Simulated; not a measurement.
# Mn2WTiO8, PBE: a self-consistent calculation at fixed positions

Program: an electronic-structure code (development build), plane waves with its own PAW datasets. The cell is a crystal's, with a point defect. It was generated, and needn't be a real material.

## Input

Lengths are in Å, energies in eV and positions fractional. Keys for the starting density, mixing and convergence are left out.

```yaml
crystal:
  lattice:
    - [4.961315, -0.008275, -0.006005]
    - [-0.009869, 5.930844, 0.013143]
    - [-0.108269, 0.011562, 5.153508]
  atoms:
    - { symbol: Mn, position: [0.479992, 0.696093, 0.220504] }
    - { symbol: Mn, position: [0.519009, 0.308356, 0.766169] }
    - { symbol: W, position: [0.011902, 0.186724, 0.234513] }
    - { symbol: Ti, position: [0.006511, 0.813157, 0.769108] }
    - { symbol: O, position: [0.215239, 0.105947, 0.947026] }
    - { symbol: O, position: [0.762492, 0.123677, 0.562842] }
    - { symbol: O, position: [0.802312, 0.895918, 0.082164] }
    - { symbol: O, position: [0.220193, 0.920189, 0.426457] }
    - { symbol: O, position: [0.276002, 0.37036, 0.379788] }
    - { symbol: O, position: [0.754712, 0.370544, 0.108176] }
    - { symbol: O, position: [0.758836, 0.618162, 0.629978] }
    - { symbol: O, position: [0.2417, 0.616084, 0.901801] }
kpoints:
  mp_grid: { grid: [4, 3, 4], shift: [0.0, 0.0, 0.0] }
magnetization:
  spin_polarized: false
scf:
  occupations: { method: fermi_dirac }
  lower_state_search: "off"
hamiltonian:
  pseudopotentials: { kind: paw }
  xc: pbe
basis:
  ecutwfc: 420
```

## Result

- Free energy: -25220.0068 eV per cell, -2101.6672 eV per atom (its zero depends on the PAW datasets)
- Energy extrapolated to zero smearing: -25219.7099 eV per cell
- Valence electrons: 104
- k-points at the start of the run: 26
- Spin: not polarised

Electrons near each atom are the smooth valence density's integral over a sphere (radii in Å: Mn 1.40, W 1.40, Ti 1.40, O 0.95). The spheres may overlap, only waves up to 11 Å⁻¹ are summed, and the values aren't ionic charges.

| Atom | Electrons |
|---|---|
| Mn 1 | 13.95 |
| Mn 2 | 14.11 |
| W 3 | 13.24 |
| Ti 4 | 11.84 |
| O 5 | 5.71 |
| O 6 | 5.56 |
| O 7 | 5.63 |
| O 8 | 5.58 |
| O 9 | 5.65 |
| O 10 | 5.73 |
| O 11 | 5.57 |
| O 12 | 5.65 |

Long-wave Fourier components of the smooth valence density, as its integral over the cell times exp(-iG·r), in electrons:

| h k l | d, Å | Re | Im |
|---|---|---|---|
| 0 1 0 | 5.931 | 0.93 | -2.80 |
| 0 0 1 | 5.153 | 6.75 | -2.09 |
| 1 0 0 | 4.960 | -0.99 | -1.22 |
| 0 1 1 | 3.898 | 0.15 | -0.12 |
| 0 1 -1 | 3.881 | -2.42 | 4.36 |
| 1 -1 0 | 3.811 | 15.4 | -2.12 |
| 1 1 0 | 3.799 | 20.0 | -0.39 |
| 1 0 -1 | 3.614 | 4.81 | -0.57 |
| 1 0 1 | 3.535 | -3.65 | -1.26 |
| 1 -1 -1 | 3.094 | -30.8 | 3.54 |
| 1 1 -1 | 3.079 | 32.3 | -0.72 |
| 1 1 1 | 3.037 | -27.7 | -0.15 |
| 1 -1 1 | 3.035 | 34.2 | -0.10 |
| 0 2 0 | 2.965 | -20.5 | -0.23 |

This state isn't known to be the ground state.
